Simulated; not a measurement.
# IrBaO3, r2SCAN: a self-consistent calculation at fixed positions

Program: an electronic-structure code (development build), plane waves with its own PAW datasets. The cell is strained, with displaced atoms. It was generated, and needn't be a real material.

## Input

Lengths are in Å, energies in eV and positions fractional. Keys for the starting density, mixing and convergence are left out.

```yaml
crystal:
  lattice:
    - [3.991708, 0.020631, -0.003652]
    - [0.020631, 3.998281, -0.023374]
    - [-0.003652, -0.023374, 3.98684]
  atoms:
    - { symbol: Ir, position: [0.040685, 0.969733, 0.052693] }
    - { symbol: Ba, position: [0.414325, 0.418339, 0.500339] }
    - { symbol: O, position: [0.52214, 0.03762, 0.019882] }
    - { symbol: O, position: [0.006721, 0.477223, 0.023349] }
    - { symbol: O, position: [0.009412, 0.989489, 0.507805] }
kpoints:
  mp_grid: { grid: [5, 5, 5], shift: [0.0, 0.0, 0.0] }
magnetization:
  spin_polarized: false
scf:
  occupations: { method: tetrahedron }
  lower_state_search: "off"
hamiltonian:
  pseudopotentials: { kind: paw }
  xc: r2scan
basis:
  ecutwfc: 500
```

## Result

- Free energy: -19618.1541 eV per cell, -3923.6308 eV per atom (its zero depends on the PAW datasets)
- Valence electrons: 45
- k-points at the start of the run: 63
- Spin: not polarised

Electrons near each atom are the smooth valence density's integral over a sphere (radii in Å: Ir 1.40, Ba 1.40, O 0.95). The spheres may overlap, only waves up to 11 Å⁻¹ are summed, and the values aren't ionic charges.

| Atom | Electrons |
|---|---|
| Ir 1 | 16.64 |
| Ba 2 | 7.58 |
| O 3 | 5.77 |
| O 4 | 5.78 |
| O 5 | 5.85 |

Long-wave Fourier components of the smooth valence density, as its integral over the cell times exp(-iG·r), in electrons:

| h k l | d, Å | Re | Im |
|---|---|---|---|
| 0 1 0 | 3.998 | 12.3 | -1.92 |
| 1 0 0 | 3.991 | 12.3 | -5.59 |
| 0 0 1 | 3.987 | 11.3 | -5.07 |
| 0 1 -1 | 2.840 | 6.54 | 3.94 |
| 1 1 0 | 2.839 | 6.78 | 3.26 |
| 1 0 -1 | 2.823 | 7.48 | 2.83 |
| 1 0 1 | 2.818 | 5.97 | -2.77 |
| 1 -1 0 | 2.810 | 7.01 | -4.07 |
| 0 1 1 | 2.807 | 7.10 | -1.41 |
| 1 1 -1 | 2.323 | -4.55 | 0.18 |
| 1 -1 1 | 2.304 | -7.26 | -3.28 |
| 1 1 1 | 2.302 | -4.64 | -2.30 |
| 1 -1 -1 | 2.289 | -5.26 | -1.27 |
| 0 2 0 | 1.999 | 14.3 | 2.76 |

This state isn't known to be the ground state.
